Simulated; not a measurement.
# O6Ge6Li, r2SCAN: a self-consistent calculation at fixed positions

Program: an electronic-structure code (development build), plane waves with its own PAW datasets. The cell is a known structure type with other elements put in, at an estimated volume, with no exact symmetry. It was generated, and needn't be a real material.

## Input

Lengths are in Å, energies in eV and positions fractional. Keys for the starting density, mixing and convergence are left out.

```yaml
crystal:
  lattice:
    - [4.78557381, 0.00880154, -0.00226837]
    - [-2.38516503, 4.20509289, 0.02229078]
    - [-0.00347303, 0.03740356, 7.3395847]
  atoms:
    - { symbol: O, position: [0.480556, 0.980407, 0.277942] }
    - { symbol: O, position: [0.47156, 0.494891, 0.281322] }
    - { symbol: O, position: [0.982978, 0.455668, 0.237363] }
    - { symbol: O, position: [0.999924, 0.518081, 0.743841] }
    - { symbol: O, position: [0.503918, 0.458664, 0.750645] }
    - { symbol: O, position: [0.500973, 0.005495, 0.734592] }
    - { symbol: Ge, position: [0.985763, 0.006661, 0.360787] }
    - { symbol: Ge, position: [0.983463, 0.006447, 0.661377] }
    - { symbol: Ge, position: [0.344678, 0.650337, 0.479672] }
    - { symbol: Ge, position: [0.673651, 0.358157, 0.488664] }
    - { symbol: Li, position: [0.008042, 0.014098, 0.002048] }
    - { symbol: Ge, position: [0.319327, 0.644178, 0.005026] }
    - { symbol: Ge, position: [0.743954, 0.346474, 0.971034] }
kpoints:
  mp_grid: { grid: [4, 4, 3], shift: [0.0, 0.0, 0.5] }
magnetization:
  spin_polarized: false
scf:
  occupations: { method: fermi_dirac }
  lower_state_search: "off"
hamiltonian:
  pseudopotentials: { kind: paw }
  xc: r2scan
basis:
  ecutwfc: 500
```

## Result

- Free energy: -29414.2722 eV per cell, -2262.6363 eV per atom (its zero depends on the PAW datasets)
- Energy extrapolated to zero smearing: -29414.1515 eV per cell
- Valence electrons: 123
- k-points at the start of the run: 26
- Spin: not polarised

Electrons near each atom are the smooth valence density's integral over a sphere (radii in Å: O 0.95, Ge 1.40, Li 1.40). The spheres may overlap, only waves up to 11 Å⁻¹ are summed, and the values aren't ionic charges.

| Atom | Electrons |
|---|---|
| O 1 | 5.59 |
| O 2 | 5.69 |
| O 3 | 5.59 |
| O 4 | 5.61 |
| O 5 | 5.55 |
| O 6 | 5.51 |
| Ge 7 | 12.99 |
| Ge 8 | 12.93 |
| Ge 9 | 13.33 |
| Ge 10 | 13.01 |
| Li 11 | 2.82 |
| Ge 12 | 12.81 |
| Ge 13 | 13.08 |

Long-wave Fourier components of the smooth valence density, as its integral over the cell times exp(-iG·r), in electrons:

| h k l | d, Å | Re | Im |
|---|---|---|---|
| 0 0 1 | 7.339 | -14.9 | 0.58 |
| 0 1 0 | 4.209 | -12.3 | -3.00 |
| 1 0 0 | 4.167 | -2.36 | 2.93 |
| 1 -1 0 | 4.154 | -8.48 | 6.16 |
| 0 0 2 | 3.670 | 7.64 | 9.63 |
| 0 1 1 | 3.667 | -8.32 | 0.73 |
| 0 1 -1 | 3.635 | -12.9 | -1.63 |
| 1 0 1 | 3.630 | -5.93 | 0.99 |
| 1 -1 -1 | 3.624 | -20.7 | 1.30 |
| 1 0 -1 | 3.617 | 1.79 | -2.57 |
| 1 -1 1 | 3.606 | -10.0 | 1.37 |
| 0 1 2 | 2.780 | -15.4 | -1.08 |
| 1 0 2 | 2.760 | -11.8 | -3.26 |
| 1 -1 -2 | 2.758 | -14.4 | 3.76 |

This state isn't known to be the ground state.
